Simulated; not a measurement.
# H2Cl2, a composed functional: a self-consistent calculation at fixed positions

Program: an electronic-structure code (development build), plane waves with its own PAW datasets. The cell is strained, with displaced atoms. It was generated, and needn't be a real material.

## Input

Lengths are in Å, energies in eV and positions fractional. Keys for the starting density, mixing and convergence are left out.

```yaml
crystal:
  lattice:
    - [-2.481704, -0.006588, 2.919264]
    - [2.439531, -0.030783, 2.882113]
    - [-0.025734, 5.404077, -0.035015]
  atoms:
    - { symbol: H, position: [0.008712, 0.001903, 0.012466] }
    - { symbol: H, position: [0.483231, 0.480874, 0.478478] }
    - { symbol: Cl, position: [0.999695, 0.003634, 0.489692] }
    - { symbol: Cl, position: [0.511419, 0.4987, 0.999992] }
kpoints:
  mp_grid: { grid: [3, 3, 2], shift: [0, 0, 0] }
magnetization:
  spin_polarized: false
scf:
  occupations: { method: fermi_dirac }
hamiltonian:
  pseudopotentials: { kind: paw }
  xc: { exchange: pbesol, correlation: pbesol, exx: { coeff: 0.446 } }
basis:
  ecutwfc: 420
```

## Result

The hybrid ran on the mesh above. Its free energy and density were then corrected to a 5×5×4 mesh, by adding the change that a PBEsol run showed between the two meshes.

- Free energy: -2170.2274 eV per cell, -542.5569 eV per atom (its zero depends on the PAW datasets)
- Valence electrons: 16
- k-points at the start of the run: 10
- Spin: not polarised

Electrons near each atom are the smooth valence density's integral over a sphere (radii in Å: H 0.66, Cl 1.28). The spheres may overlap, only waves up to 11 Å⁻¹ are summed, and the values aren't ionic charges.

| Atom | Electrons |
|---|---|
| H 1 | 0.21 |
| H 2 | 0.21 |
| Cl 3 | 6.03 |
| Cl 4 | 6.03 |

Long-wave Fourier components of the smooth valence density, as its integral over the cell times exp(-iG·r), in electrons:

| h k l | d, Å | Re | Im |
|---|---|---|---|
| 0 0 1 | 5.404 | 0.02 | -0.53 |
| 1 0 0 | 3.780 | 0.01 | 0.27 |
| 0 1 0 | 3.725 | 0.00 | -0.21 |
| 1 0 -1 | 3.099 | -6.62 | 0.49 |
| 1 0 1 | 3.096 | -6.62 | 0.06 |
| 0 1 -1 | 3.090 | -6.59 | 0.31 |
| 0 1 1 | 3.045 | -6.47 | -0.12 |
| 1 1 0 | 2.900 | 7.02 | -0.22 |
| 0 0 2 | 2.702 | 6.24 | 0.40 |
| 1 1 -1 | 2.569 | 0.01 | 0.07 |
| 1 1 1 | 2.542 | 0.01 | -0.42 |
| 1 -1 0 | 2.460 | 5.27 | -0.15 |
| 1 -1 1 | 2.248 | 0.00 | -0.39 |
| 0 1 -2 | 2.204 | -0.02 | -0.23 |

This state isn't known to be the ground state.
